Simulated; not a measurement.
# Ni3HfS4, a composed functional: a self-consistent calculation at fixed positions

Program: an electronic-structure code (development build), plane waves with its own PAW datasets. The cell is a known structure type with other elements put in, then strained and with its atoms displaced. It was generated, and needn't be a real material.

## Input

Lengths are in Å, energies in eV and positions fractional. Keys for the starting density, mixing and convergence are left out.

```yaml
crystal:
  lattice:
    - [5.372017, -0.039239, 0.006871]
    - [-0.039239, 5.421786, 0.004937]
    - [0.006871, 0.004937, 5.451966]
  atoms:
    - { symbol: Ni, position: [0.533535, 0.046857, 0.005943] }
    - { symbol: Ni, position: [0.981136, 0.490887, 0.974079] }
    - { symbol: Ni, position: [0.019018, 0.967346, 0.559183] }
    - { symbol: Hf, position: [0.970361, 0.022693, 0.014401] }
    - { symbol: S, position: [0.245063, 0.261432, 0.248432] }
    - { symbol: S, position: [0.202761, 0.757992, 0.729418] }
    - { symbol: S, position: [0.772148, 0.765455, 0.234713] }
    - { symbol: S, position: [0.739045, 0.240973, 0.692915] }
kpoints:
  mp_grid: { grid: [4, 4, 4], shift: [0.5, 0.5, 0.0] }
magnetization:
  spin_polarized: false
scf:
  occupations: { method: gaussian, width: 0.0163 }
  lower_state_search: "off"
hamiltonian:
  pseudopotentials: { kind: paw }
  xc:
    exchange: { pbe: { weight: 1.0, kappa: 0.645, mu: 0.2248 } }
    correlation: lyp
basis:
  ecutwfc: 420
```

## Result

- Free energy: -36842.0306 eV per cell, -4605.2538 eV per atom (its zero depends on the PAW datasets)
- Energy extrapolated to zero smearing: -36842.0299 eV per cell
- Valence electrons: 104
- k-points at the start of the run: 32
- Spin: not polarised

Electrons near each atom are the smooth valence density's integral over a sphere (radii in Å: Ni 1.38, Hf 1.40, S 1.32). The spheres may overlap, only waves up to 11 Å⁻¹ are summed, and the values aren't ionic charges.

| Atom | Electrons |
|---|---|
| Ni 1 | 17.75 |
| Ni 2 | 17.70 |
| Ni 3 | 18.50 |
| Hf 4 | 24.86 |
| S 5 | 5.41 |
| S 6 | 6.11 |
| S 7 | 5.70 |
| S 8 | 5.42 |

Long-wave Fourier components of the smooth valence density, as its integral over the cell times exp(-iG·r), in electrons:

| h k l | d, Å | Re | Im |
|---|---|---|---|
| 0 0 1 | 5.452 | 37.9 | 5.64 |
| 0 1 0 | 5.421 | 38.2 | -5.56 |
| 1 0 0 | 5.372 | 40.3 | 7.72 |
| 0 1 1 | 3.848 | 4.01 | -8.88 |
| 1 -1 0 | 3.844 | 3.56 | -1.51 |
| 0 1 -1 | 3.841 | 7.21 | -10.7 |
| 1 0 1 | 3.831 | 6.59 | 16.6 |
| 1 0 -1 | 3.821 | 4.97 | 2.94 |
| 1 1 0 | 3.788 | 6.98 | 9.11 |
| 1 -1 1 | 3.142 | -17.8 | -1.22 |
| 1 -1 -1 | 3.141 | -24.6 | 17.5 |
| 1 1 1 | 3.115 | -22.1 | 16.3 |
| 1 1 -1 | 3.107 | -22.2 | -8.49 |
| 0 0 2 | 2.726 | 42.6 | -11.1 |

This state isn't known to be the ground state.
